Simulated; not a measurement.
# Si2Be2Na2, PBE0: a self-consistent calculation at fixed positions

Program: an electronic-structure code (development build), plane waves with its own PAW datasets. The cell is a known structure type with other elements put in, then strained and with its atoms displaced. It was generated, and needn't be a real material.

## Input

Lengths are in Å, energies in eV and positions fractional. Keys for the starting density, mixing and convergence are left out.

```yaml
crystal:
  lattice:
    - [3.877974, 0.019797, -0.03183]
    - [-1.921842, 3.314334, -0.046391]
    - [-0.071587, -0.161805, 8.841377]
  atoms:
    - { symbol: Si, position: [0.30054, 0.740359, 0.256107] }
    - { symbol: Si, position: [0.602534, 0.305106, 0.724458] }
    - { symbol: Be, position: [0.276134, 0.675424, 0.711747] }
    - { symbol: Be, position: [0.730336, 0.429154, 0.251889] }
    - { symbol: Na, position: [0.008438, 0.01642, 0.019691] }
    - { symbol: Na, position: [0.013089, 0.065433, 0.527276] }
kpoints:
  mp_grid: { grid: [3, 3, 1], shift: [0, 0, 0] }
magnetization:
  spin_polarized: false
scf:
  occupations: { method: fermi_dirac }
hamiltonian:
  pseudopotentials: { kind: paw }
  xc: pbe0
basis:
  ecutwfc: 420
```

## Result

The hybrid ran on the mesh above. Its free energy and density were then corrected to a 5×5×2 mesh, by adding the change that a PBE run showed between the two meshes.

- Free energy: -4429.1181 eV per cell, -738.1864 eV per atom (its zero depends on the PAW datasets)
- Valence electrons: 30
- k-points at the start of the run: 5
- Spin: not polarised

Electrons near each atom are the smooth valence density's integral over a sphere (radii in Å: Si 1.40, Be 1.31, Na 1.40). The spheres may overlap, only waves up to 11 Å⁻¹ are summed, and the values aren't ionic charges.

| Atom | Electrons |
|---|---|
| Si 1 | 3.33 |
| Si 2 | 3.31 |
| Be 3 | 2.02 |
| Be 4 | 2.06 |
| Na 5 | 8.27 |
| Na 6 | 8.44 |

Long-wave Fourier components of the smooth valence density, as its integral over the cell times exp(-iG·r), in electrons:

| h k l | d, Å | Re | Im |
|---|---|---|---|
| 0 0 1 | 8.836 | -1.10 | 0.33 |
| 0 0 2 | 4.418 | 7.73 | -5.54 |
| 1 0 0 | 3.363 | 12.2 | -1.47 |
| 1 -1 0 | 3.335 | 10.8 | 1.49 |
| 0 1 0 | 3.322 | 11.8 | -3.04 |
| 1 0 -1 | 3.178 | 0.82 | 0.62 |
| 0 1 -1 | 3.148 | -1.21 | 1.76 |
| 1 -1 1 | 3.125 | 0.83 | -0.92 |
| 1 -1 -1 | 3.115 | 0.39 | -2.52 |
| 1 0 1 | 3.110 | -0.25 | -0.09 |
| 0 1 1 | 3.073 | 2.49 | 2.23 |
| 0 0 3 | 2.945 | 1.42 | 1.05 |
| 1 0 -2 | 2.719 | 13.2 | 2.88 |
| 0 1 -2 | 2.704 | 13.6 | 0.10 |

This state isn't known to be the ground state.
